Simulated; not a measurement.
# Ge2Ga2, LDA: a self-consistent calculation at fixed positions

Program: an electronic-structure code (development build), plane waves with its own PAW datasets. The cell is a known structure type with other elements put in, then strained and with its atoms displaced. It was generated, and needn't be a real material.

## Input

Lengths are in Å, energies in eV and positions fractional. Keys for the starting density, mixing and convergence are left out.

```yaml
crystal:
  lattice:
    - [5.022558, 0.018418, 0.006941]
    - [0.017273, 4.667488, -0.038033]
    - [0.003722, -0.021746, 2.680283]
  atoms:
    - { symbol: Ge, position: [0.985261, 0.52652, 0.182945] }
    - { symbol: Ge, position: [0.410108, 0.991735, 0.803263] }
    - { symbol: Ga, position: [0.0021, 0.992969, 0.01144] }
    - { symbol: Ga, position: [0.506214, 0.490099, 0.069746] }
kpoints:
  mp_grid: { grid: [4, 4, 7], shift: [0.0, 0.5, 0.0] }
magnetization:
  spin_polarized: false
scf:
  occupations: { method: cold, width: 0.0296 }
  lower_state_search: "off"
hamiltonian:
  pseudopotentials: { kind: paw }
  xc: lda
basis:
  ecutwfc: 420
```

## Result

- Free energy: -15843.3876 eV per cell, -3960.8469 eV per atom (its zero depends on the PAW datasets)
- Energy extrapolated to zero smearing: -15843.3876 eV per cell
- Valence electrons: 54
- k-points at the start of the run: 56
- Spin: not polarised

Electrons near each atom are the smooth valence density's integral over a sphere (radii in Å: Ge 1.40, Ga 1.40). The spheres may overlap, only waves up to 11 Å⁻¹ are summed, and the values aren't ionic charges.

| Atom | Electrons |
|---|---|
| Ge 1 | 13.30 |
| Ge 2 | 13.36 |
| Ga 3 | 12.62 |
| Ga 4 | 12.31 |

Long-wave Fourier components of the smooth valence density, as its integral over the cell times exp(-iG·r), in electrons:

| h k l | d, Å | Re | Im |
|---|---|---|---|
| 1 0 0 | 5.022 | 1.82 | -5.02 |
| 0 1 0 | 4.667 | 0.16 | 2.36 |
| 1 1 0 | 3.432 | 0.60 | -4.74 |
| 1 -1 0 | 3.406 | 0.28 | -9.33 |
| 0 0 1 | 2.680 | 22.9 | -3.93 |
| 2 0 0 | 2.511 | 28.4 | 8.50 |
| 1 0 1 | 2.367 | 6.89 | -12.4 |
| 1 0 -1 | 2.362 | -3.25 | 10.4 |
| 0 1 -1 | 2.341 | -0.57 | -17.3 |
| 0 2 0 | 2.333 | 31.3 | -0.17 |
| 0 1 1 | 2.308 | 0.78 | 18.4 |
| 2 1 0 | 2.218 | -4.93 | 7.40 |
| 2 -1 0 | 2.205 | -3.62 | 4.66 |
| 1 1 -1 | 2.123 | 3.79 | 1.63 |

This state isn't known to be the ground state.
